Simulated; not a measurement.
# Fe4Se8, PBE: a self-consistent calculation at fixed positions

Program: an electronic-structure code (development build), plane waves with its own PAW datasets. The cell is a crystal's, with a point defect. It was generated, and needn't be a real material.

## Input

Lengths are in Å, energies in eV and positions fractional. Keys for the starting density, mixing and convergence are left out.

```yaml
crystal:
  lattice:
    - [6.572781, 0.003365, 0.010913]
    - [0.003365, 6.551569, 0.034866]
    - [0.010913, 0.034866, 6.599938]
  atoms:
    - { symbol: Fe, position: [0.002354, 0.00236, 0.017772] }
    - { symbol: Fe, position: [0.485063, 0.009632, 0.508394] }
    - { symbol: Se, position: [0.475851, 0.490677, 0.001514] }
    - { symbol: Fe, position: [0.986148, 0.509636, 0.474812] }
    - { symbol: Se, position: [0.370575, 0.386728, 0.396174] }
    - { symbol: Se, position: [0.112358, 0.613791, 0.889092] }
    - { symbol: Se, position: [0.87948, 0.103275, 0.605869] }
    - { symbol: Fe, position: [0.598034, 0.881832, 0.112754] }
    - { symbol: Se, position: [0.585307, 0.616975, 0.611593] }
    - { symbol: Se, position: [0.88446, 0.371295, 0.114321] }
    - { symbol: Se, position: [0.121205, 0.869027, 0.377502] }
    - { symbol: Se, position: [0.386124, 0.114436, 0.887387] }
kpoints:
  mp_grid: { grid: [3, 3, 3], shift: [0.0, 0.0, 0.5] }
magnetization:
  spin_polarized: false
scf:
  occupations: { method: fermi_dirac }
  lower_state_search: "off"
hamiltonian:
  pseudopotentials: { kind: paw }
  xc: pbe
basis:
  ecutwfc: 420
```

## Result

- Free energy: -61667.3783 eV per cell, -5138.9482 eV per atom (its zero depends on the PAW datasets)
- Energy extrapolated to zero smearing: -61667.0626 eV per cell
- Valence electrons: 192
- k-points at the start of the run: 14
- Spin: not polarised

Electrons near each atom are the smooth valence density's integral over a sphere (radii in Å: Fe 1.40, Se 1.40). The spheres may overlap, only waves up to 11 Å⁻¹ are summed, and the values aren't ionic charges.

| Atom | Electrons |
|---|---|
| Fe 1 | 15.12 |
| Fe 2 | 15.15 |
| Se 3 | 14.80 |
| Fe 4 | 15.12 |
| Se 5 | 14.82 |
| Se 6 | 14.77 |
| Se 7 | 14.73 |
| Fe 8 | 15.03 |
| Se 9 | 14.78 |
| Se 10 | 14.78 |
| Se 11 | 14.81 |
| Se 12 | 14.86 |

Long-wave Fourier components of the smooth valence density, as its integral over the cell times exp(-iG·r), in electrons:

| h k l | d, Å | Re | Im |
|---|---|---|---|
| 0 0 1 | 6.600 | -0.37 | -4.27 |
| 1 0 0 | 6.573 | -2.01 | -6.49 |
| 0 1 0 | 6.551 | 0.84 | 0.41 |
| 0 1 1 | 4.674 | 2.20 | -0.71 |
| 1 0 1 | 4.665 | 1.30 | -7.04 |
| 1 0 -1 | 4.649 | 1.13 | 5.35 |
| 1 1 0 | 4.642 | 1.04 | 2.55 |
| 1 -1 0 | 4.638 | -3.20 | 2.06 |
| 0 1 -1 | 4.625 | 0.89 | -2.84 |
| 1 1 1 | 3.815 | 5.39 | -0.44 |
| 1 -1 -1 | 3.804 | 7.90 | -0.14 |
| 1 -1 1 | 3.785 | 7.27 | 4.59 |
| 1 1 -1 | 3.780 | 9.90 | -0.69 |
| 0 0 2 | 3.300 | 61.6 | -0.91 |

This state isn't known to be the ground state.
